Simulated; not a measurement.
# SbH2, PBE0: a self-consistent calculation at fixed positions

Program: an electronic-structure code (development build), plane waves with its own PAW datasets. The cell is a known structure type with other elements put in, at an estimated volume. It was generated, and needn't be a real material.

## Input

Lengths are in Å, energies in eV and positions fractional. Keys for the starting density, mixing and convergence are left out.

```yaml
crystal:
  lattice:
    - [0.0, 2.62728, 2.62728]
    - [2.62728, 0.0, 2.62728]
    - [2.62728, 2.62728, 0.0]
  atoms:
    - { symbol: Sb, position: [0.0, 0.0, 0.0] }
    - { symbol: H, position: [0.25, 0.25, 0.25] }
    - { symbol: H, position: [0.75, 0.75, 0.75] }
kpoints:
  mp_grid: { grid: [4, 4, 4], shift: [0, 0, 0] }
magnetization:
  spin_polarized: false
scf:
  occupations: { method: fermi_dirac, width: 0.0176 }
hamiltonian:
  pseudopotentials: { kind: paw }
  xc: pbe0
basis:
  ecutwfc: 420
```

## Result

The hybrid ran on the mesh above. Its free energy and density were then corrected to a 6×6×6 mesh, by adding the change that a PBE run showed between the two meshes.

- Free energy: -6517.2066 eV per cell, -2172.4022 eV per atom (its zero depends on the PAW datasets)
- Valence electrons: 17
- k-points at the start of the run: 8
- Spin: not polarised

Electrons near each atom are the smooth valence density's integral over a sphere (radii in Å: Sb 1.40, H 0.66). The spheres may overlap, only waves up to 11 Å⁻¹ are summed, and the values aren't ionic charges.

| Atom | Electrons |
|---|---|
| Sb 1 | 12.92 |
| H 2 | 0.59 |
| H 3 | 0.59 |

Long-wave Fourier components of the smooth valence density, as its integral over the cell times exp(-iG·r), in electrons:

| h k l | d, Å | Re | Im |
|---|---|---|---|
| 0 0 1 | 3.034 | 8.89 | 0.00 |
| 0 1 0 | 3.034 | 8.89 | 0.00 |
| 1 0 0 | 3.034 | 8.89 | 0.00 |
| 1 1 1 | 3.034 | 8.89 | 0.00 |
| 0 1 1 | 2.627 | 6.63 | 0.00 |
| 1 0 1 | 2.627 | 6.63 | 0.00 |
| 1 1 0 | 2.627 | 6.63 | 0.00 |
| 0 1 -1 | 1.858 | 6.08 | 0.00 |
| 1 0 -1 | 1.858 | 6.08 | 0.00 |
| 1 1 2 | 1.858 | 6.08 | 0.00 |
| 1 2 1 | 1.858 | 6.08 | 0.00 |
| 1 -1 0 | 1.858 | 6.08 | 0.00 |
| 2 1 1 | 1.858 | 6.08 | 0.00 |
| 1 1 -1 | 1.584 | 4.29 | 0.00 |

This state isn't known to be the ground state.
